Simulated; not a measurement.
# F6CdPt, PBE: a self-consistent calculation at fixed positions

Program: an electronic-structure code (development build), plane waves with its own PAW datasets. The cell matches entry 1536607 of the Crystallography Open Database, at 1.041 times its volume per atom.

## Input

Lengths are in Å, energies in eV and positions fractional. Keys for the starting density, mixing and convergence are left out.

```yaml
crystal:
  lattice:
    - [5.186794, 0.0, 0.0]
    - [-2.593397, 4.491898, 0.0]
    - [-2.593397, 1.497299, 4.939849]
  atoms:
    - { symbol: F, position: [0.248, 0.085, 0.787] }
    - { symbol: F, position: [0.915, 0.376, 0.787] }
    - { symbol: F, position: [0.624, 0.752, 0.787] }
    - { symbol: F, position: [0.752, 0.915, 0.213] }
    - { symbol: F, position: [0.085, 0.624, 0.213] }
    - { symbol: F, position: [0.376, 0.248, 0.213] }
    - { symbol: Cd, position: [0.5, 0.5, 0.5] }
    - { symbol: Pt, position: [0.0, 0.0, 0.0] }
kpoints:
  mp_grid: { grid: [4, 4, 4], shift: [0.0, 0.0, 0.0] }
magnetization:
  spin_polarized: false
scf:
  occupations: { method: fermi_dirac }
  lower_state_search: "off"
hamiltonian:
  pseudopotentials: { kind: paw }
  xc: pbe
basis:
  ecutwfc: 420
```

## Result

- Free energy: -25624.3885 eV per cell, -3203.0486 eV per atom (its zero depends on the PAW datasets)
- Energy extrapolated to zero smearing: -25624.3885 eV per cell
- Valence electrons: 80
- k-points at the start of the run: 14
- Spin: not polarised

Electrons near each atom are the smooth valence density's integral over a sphere (radii in Å: F 0.96, Cd 1.40, Pt 1.40). The spheres may overlap, only waves up to 11 Å⁻¹ are summed, and the values aren't ionic charges.

| Atom | Electrons |
|---|---|
| F 1 | 6.72 |
| F 2 | 6.72 |
| F 3 | 6.72 |
| F 4 | 6.72 |
| F 5 | 6.72 |
| F 6 | 6.72 |
| Cd 7 | 18.55 |
| Pt 8 | 17.65 |

Long-wave Fourier components of the smooth valence density, as its integral over the cell times exp(-iG·r), in electrons:

| h k l | d, Å | Re | Im |
|---|---|---|---|
| 0 0 1 | 4.940 | 6.51 | 0.00 |
| 0 1 0 | 4.299 | -0.53 | 0.00 |
| 1 0 0 | 4.299 | -0.53 | 0.00 |
| 1 -1 -1 | 4.299 | -0.53 | 0.00 |
| 0 1 1 | 3.841 | 30.8 | 0.00 |
| 1 0 -1 | 3.841 | 30.8 | 0.00 |
| 1 -1 0 | 3.841 | 30.8 | 0.00 |
| 0 1 -1 | 2.858 | 21.3 | 0.00 |
| 1 0 1 | 2.858 | 21.3 | 0.00 |
| 1 -1 -2 | 2.858 | 21.3 | 0.00 |
| 1 1 0 | 2.593 | 6.77 | 0.00 |
| 1 -2 -1 | 2.593 | 6.77 | 0.00 |
| 2 -1 -1 | 2.593 | 6.77 | 0.00 |
| 0 1 2 | 2.474 | -3.52 | 0.00 |

This state isn't known to be the ground state.
